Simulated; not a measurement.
# Pd3Lu, PBEsol with spin-orbit coupling: a self-consistent calculation at fixed positions

Program: an electronic-structure code (development build), plane waves with its own PAW datasets. The cell is a known structure type with other elements put in, at an estimated volume. It was generated, and needn't be a real material.

## Input

Lengths are in Å, energies in eV and positions fractional. Keys for the starting density, mixing and convergence are left out.

```yaml
crystal:
  lattice:
    - [0.0, 4.093266, 0.0]
    - [4.093266, 0.0, 0.0]
    - [2.046633, 2.046633, -4.208257]
  atoms:
    - { symbol: Pd, position: [0.75, 0.25, 0.5] }
    - { symbol: Pd, position: [0.25, 0.75, 0.5] }
    - { symbol: Lu, position: [0.0, 0.0, 0.0] }
    - { symbol: Pd, position: [0.5, 0.5, 0.0] }
kpoints:
  mp_grid: { grid: [5, 5, 4], shift: [0.5, 0.5, 0.5] }
magnetization:
  noncollinear: true
  spin_orbit: true
scf:
  occupations: { method: fermi_dirac }
hamiltonian:
  pseudopotentials: { kind: paw_fr }
  xc: pbesol
basis:
  ecutwfc: 420
```

## Result

- Free energy: -35357.3039 eV per cell, -8839.3260 eV per atom (its zero depends on the PAW datasets)
- Energy extrapolated to zero smearing: -35357.2651 eV per cell
- Valence electrons: 79
- k-points at the start of the run: 30
- Spin: spinor wavefunctions, with every site's spin moment under 0.01 μB

Electrons near each atom are the smooth valence density's integral over a sphere (radii in Å: Pd 1.40, Lu 1.40). The spheres may overlap, only waves up to 11 Å⁻¹ are summed, and the values aren't ionic charges.

| Atom | Electrons |
|---|---|
| Pd 1 | 17.28 |
| Pd 2 | 17.28 |
| Lu 3 | 22.97 |
| Pd 4 | 17.29 |

Long-wave Fourier components of the smooth valence density, as its integral over the cell times exp(-iG·r), in electrons:

| h k l | d, Å | Re | Im |
|---|---|---|---|
| 0 0 1 | 4.208 | 5.79 | 0.00 |
| 0 1 0 | 3.681 | 5.70 | 0.00 |
| 0 1 1 | 3.681 | 5.70 | 0.00 |
| 1 0 0 | 3.681 | 5.70 | 0.00 |
| 1 0 1 | 3.681 | 5.70 | 0.00 |
| 1 1 1 | 2.894 | 5.53 | 0.00 |
| 1 -1 0 | 2.894 | 5.53 | 0.00 |
| 1 1 0 | 2.385 | 42.6 | 0.00 |
| 1 1 2 | 2.385 | 42.6 | 0.00 |
| 1 -1 1 | 2.385 | 42.6 | 0.00 |
| 1 -1 -1 | 2.385 | 42.6 | 0.00 |
| 0 1 2 | 2.314 | 5.32 | 0.00 |
| 0 1 -1 | 2.314 | 5.33 | 0.00 |
| 1 0 2 | 2.314 | 5.32 | 0.00 |

This state isn't known to be the ground state.
